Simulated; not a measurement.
# Ag4Eu2Si4, PBE: a self-consistent calculation at fixed positions

Program: an electronic-structure code (development build), plane waves with its own PAW datasets. The cell is strained, with displaced atoms. It was generated, and needn't be a real material.

## Input

Lengths are in Å, energies in eV and positions fractional. Keys for the starting density, mixing and convergence are left out.

```yaml
crystal:
  lattice:
    - [-2.108643, 1.971381, 5.514647]
    - [4.291403, 0.156452, -0.03082]
    - [0.312904, 8.625291, -0.159786]
  atoms:
    - { symbol: Ag, position: [0.482652, 0.274227, 0.626323] }
    - { symbol: Ag, position: [0.501273, 0.243002, 0.167271] }
    - { symbol: Ag, position: [0.469843, 0.730307, 0.915675] }
    - { symbol: Ag, position: [0.485487, 0.747842, 0.380417] }
    - { symbol: Eu, position: [0.990968, 0.949976, 0.005128], spin: 7.0 }
    - { symbol: Eu, position: [0.014939, 0.029559, 0.512822], spin: -7.0 }
    - { symbol: Si, position: [0.750817, 0.365695, 0.298367] }
    - { symbol: Si, position: [0.798633, 0.432244, 0.798682] }
    - { symbol: Si, position: [0.289755, 0.630716, 0.174482] }
    - { symbol: Si, position: [0.297024, 0.632846, 0.697925] }
kpoints:
  mp_grid: { grid: [3, 5, 3], shift: [0.5, 0.0, 0.5] }
magnetization:
  spin_polarized: true
scf:
  occupations: { method: fermi_dirac }
  lower_state_search: "off"
hamiltonian:
  pseudopotentials: { kind: paw }
  xc: pbe
basis:
  ecutwfc: 420
```

## Result

- Free energy: -50438.5318 eV per cell, -5043.8532 eV per atom (its zero depends on the PAW datasets)
- Energy extrapolated to zero smearing: -50438.4092 eV per cell
- Valence electrons: 126
- k-points at the start of the run: 23
- Spin: collinear
- Total spin moment of the cell: about 0.0 μB

Electrons near each atom are the smooth valence density's integral over a sphere (radii in Å: Ag 1.40, Eu 1.40, Si 1.40). The spheres may overlap, only waves up to 11 Å⁻¹ are summed, and the values aren't ionic charges. The spin moments are the program's own, from other spheres that don't overlap.

| Atom | Electrons | Spin moment, μB |
|---|---|---|
| Ag 1 | 18.32 | 0.00 |
| Ag 2 | 18.51 | 0.00 |
| Ag 3 | 18.40 | 0.00 |
| Ag 4 | 18.34 | 0.00 |
| Eu 5 | 14.76 | 6.66 |
| Eu 6 | 14.74 | -6.67 |
| Si 7 | 3.60 | 0.00 |
| Si 8 | 3.09 | 0.00 |
| Si 9 | 3.79 | 0.00 |
| Si 10 | 3.56 | 0.00 |

Long-wave Fourier components of the smooth valence density, as the integral over the cell of the density times exp(-iG·r), in electrons:

| h k l | d, Å | Re | Im |
|---|---|---|---|
| 0 0 1 | 8.122 | -0.78 | -4.97 |
| 1 0 0 | 5.536 | -38.9 | -6.76 |
| 1 0 1 | 5.502 | 3.97 | 8.43 |
| 0 0 2 | 4.061 | 18.3 | -3.15 |
| 1 -1 0 | 4.011 | 19.5 | -0.94 |
| 1 0 -1 | 3.998 | -0.63 | -4.85 |
| 0 1 0 | 3.978 | 13.6 | 2.19 |
| 1 0 2 | 3.961 | 20.6 | -3.97 |
| 0 1 1 | 3.869 | -0.31 | 8.09 |
| 1 -1 1 | 3.673 | -3.53 | 4.98 |
| 1 -1 -1 | 3.524 | -3.15 | -3.46 |
| 0 1 -1 | 3.334 | -0.14 | 12.4 |
| 0 1 2 | 3.151 | -25.4 | 13.1 |
| 2 0 1 | 2.934 | -4.65 | -0.59 |

This state isn't known to be the ground state.
